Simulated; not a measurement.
# Mo2S4, a composed functional: a self-consistent calculation at fixed positions

Program: an electronic-structure code (development build), plane waves with its own PAW datasets. The cell matches entry 9009144 of the Crystallography Open Database, at 1.027 times its volume per atom.

## Input

Lengths are in Å, energies in eV and positions fractional. Keys for the starting density, mixing and convergence are left out.

```yaml
crystal:
  lattice:
    - [3.18899201, 0.0, 0.0]
    - [-1.59449601, 2.76175144, 0.0]
    - [0.0, 0.0, 12.40623238]
  atoms:
    - { symbol: Mo, position: [0.33333, 0.66667, 0.25] }
    - { symbol: Mo, position: [0.66666, 0.33333, 0.75] }
    - { symbol: S, position: [0.33333, 0.66667, 0.629] }
    - { symbol: S, position: [0.66666, 0.33333, 0.129] }
    - { symbol: S, position: [0.33333, 0.66667, 0.871] }
    - { symbol: S, position: [0.66667, 0.33334, 0.371] }
kpoints:
  mp_grid: { grid: [6, 6, 2], shift: [0.0, 0.0, 0.5] }
magnetization:
  spin_polarized: false
scf:
  occupations: { method: fermi_dirac }
  lower_state_search: "off"
hamiltonian:
  pseudopotentials: { kind: paw }
  xc:
    exchange: { pbe: { weight: 1.0, kappa: 1.114, mu: 0.2759 } }
    correlation: lyp
basis:
  ecutwfc: 420
```

## Result

- Free energy: -13663.3974 eV per cell, -2277.2329 eV per atom (its zero depends on the PAW datasets)
- Energy extrapolated to zero smearing: -13663.3957 eV per cell
- Valence electrons: 52
- k-points at the start of the run: 7
- Spin: not polarised

Electrons near each atom are the smooth valence density's integral over a sphere (radii in Å: Mo 1.40, S 1.32). The spheres may overlap, only waves up to 11 Å⁻¹ are summed, and the values aren't ionic charges.

| Atom | Electrons |
|---|---|
| Mo 1 | 13.04 |
| Mo 2 | 13.04 |
| S 3 | 5.58 |
| S 4 | 5.58 |
| S 5 | 5.58 |
| S 6 | 5.58 |

Long-wave Fourier components of the smooth valence density, as its integral over the cell times exp(-iG·r), in electrons:

| h k l | d, Å | Re | Im |
|---|---|---|---|
| 0 0 2 | 6.203 | -24.8 | 0.00 |
| 0 0 4 | 3.102 | 4.99 | 0.00 |
| 0 1 0 | 2.762 | -11.7 | 0.00 |
| 1 0 0 | 2.762 | -11.7 | 0.00 |
| 1 -1 0 | 2.762 | -11.7 | 0.00 |
| 0 1 1 | 2.696 | 6.40 | 0.00 |
| 0 1 -1 | 2.696 | -6.40 | 0.00 |
| 1 0 1 | 2.696 | -6.40 | 0.00 |
| 1 0 -1 | 2.696 | 6.40 | 0.00 |
| 1 -1 1 | 2.696 | 6.40 | 0.00 |
| 1 -1 -1 | 2.696 | -6.40 | 0.00 |
| 0 1 2 | 2.523 | 6.48 | 0.00 |
| 0 1 -2 | 2.523 | 6.48 | 0.00 |
| 1 0 2 | 2.523 | 6.48 | 0.00 |

This state isn't known to be the ground state.
